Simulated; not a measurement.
# Pb4O4Sr2H2Ge2Ga2, a composed functional: a self-consistent calculation at fixed positions

Program: an electronic-structure code (development build), plane waves with its own PAW datasets. The cell is a stack of two films. It was generated, and needn't be a real material.

## Input

Lengths are in Å, energies in eV and positions fractional. Keys for the starting density, mixing and convergence are left out.

```yaml
crystal:
  lattice:
    - [5.127802, -0.066109, -0.026152]
    - [0.054234, -4.188278, 0.086906]
    - [-0.084228, -0.341187, 16.908751]
  atoms:
    - { symbol: Pb, position: [0.718843, 0.698039, 0.165395] }
    - { symbol: Pb, position: [0.705891, 0.677085, 0.42144] }
    - { symbol: Pb, position: [0.19966, 0.262819, 0.057623] }
    - { symbol: Pb, position: [0.200017, 0.221947, 0.304779] }
    - { symbol: O, position: [0.941479, 0.732715, 0.061058] }
    - { symbol: O, position: [0.97037, 0.684321, 0.309779] }
    - { symbol: O, position: [0.973937, 0.192692, 0.184833] }
    - { symbol: O, position: [0.981407, 0.218291, 0.422906] }
    - { symbol: Sr, position: [0.195169, 0.808973, 0.64119] }
    - { symbol: Sr, position: [0.222224, 0.179037, 0.857177] }
    - { symbol: H, position: [0.076293, 0.230804, 0.560503] }
    - { symbol: H, position: [0.078598, 0.715997, 0.798828] }
    - { symbol: Ge, position: [0.607749, 0.26138, 0.69712] }
    - { symbol: Ge, position: [0.634526, 0.787721, 0.950347] }
    - { symbol: Ga, position: [0.727533, 0.309492, 0.563337] }
    - { symbol: Ga, position: [0.706063, 0.811074, 0.789617] }
kpoints:
  mp_grid: { grid: [4, 4, 1], shift: [0.5, 0.5, 0.0] }
magnetization:
  spin_polarized: false
scf:
  occupations: { method: gaussian, width: 0.0173 }
  lower_state_search: "off"
hamiltonian:
  pseudopotentials: { kind: paw }
  xc: { exchange: r2scan, correlation: pbesol }
total_charge: 1
basis:
  ecutwfc: 500
```

## Result

- Free energy: -73388.6093 eV per cell, -4586.7881 eV per atom (its zero depends on the PAW datasets)
- Energy extrapolated to zero smearing: -73388.6081 eV per cell
- Valence electrons: 155
- k-points at the start of the run: 8
- Spin: not polarised

Electrons near each atom are the smooth valence density's integral over a sphere (radii in Å: Pb 1.40, O 0.95, Sr 1.40, H 0.66, Ge 1.40, Ga 1.40). The spheres may overlap, only waves up to 11 Å⁻¹ are summed, and the values aren't ionic charges.

| Atom | Electrons |
|---|---|
| Pb 1 | 11.88 |
| Pb 2 | 11.82 |
| Pb 3 | 11.78 |
| Pb 4 | 11.85 |
| O 5 | 5.62 |
| O 6 | 5.57 |
| O 7 | 5.56 |
| O 8 | 5.53 |
| Sr 9 | 8.00 |
| Sr 10 | 8.01 |
| H 11 | 0.65 |
| H 12 | 0.65 |
| Ge 13 | 13.04 |
| Ge 14 | 12.53 |
| Ga 15 | 11.93 |
| Ga 16 | 11.93 |

Long-wave Fourier components of the smooth valence density, as its integral over the cell times exp(-iG·r), in electrons:

| h k l | d, Å | Re | Im |
|---|---|---|---|
| 0 0 1 | 16.897 | 2.72 | -0.97 |
| 0 0 2 | 8.449 | -6.08 | -3.76 |
| 0 0 3 | 5.632 | 8.67 | -9.69 |
| 1 0 0 | 5.126 | 6.33 | 28.7 |
| 1 0 -1 | 4.920 | 8.31 | 16.7 |
| 1 0 1 | 4.891 | -11.3 | -36.3 |
| 1 0 -2 | 4.404 | -3.12 | 3.82 |
| 1 0 2 | 4.362 | 3.57 | 3.02 |
| 0 0 4 | 4.224 | -6.83 | -1.64 |
| 0 1 0 | 4.185 | 0.70 | -1.71 |
| 0 1 1 | 4.101 | 8.66 | 25.7 |
| 0 1 -1 | 4.024 | 7.96 | 7.11 |
| 0 1 2 | 3.813 | -19.6 | 8.10 |
| 1 0 -3 | 3.812 | -9.68 | -16.6 |

This state isn't known to be the ground state.
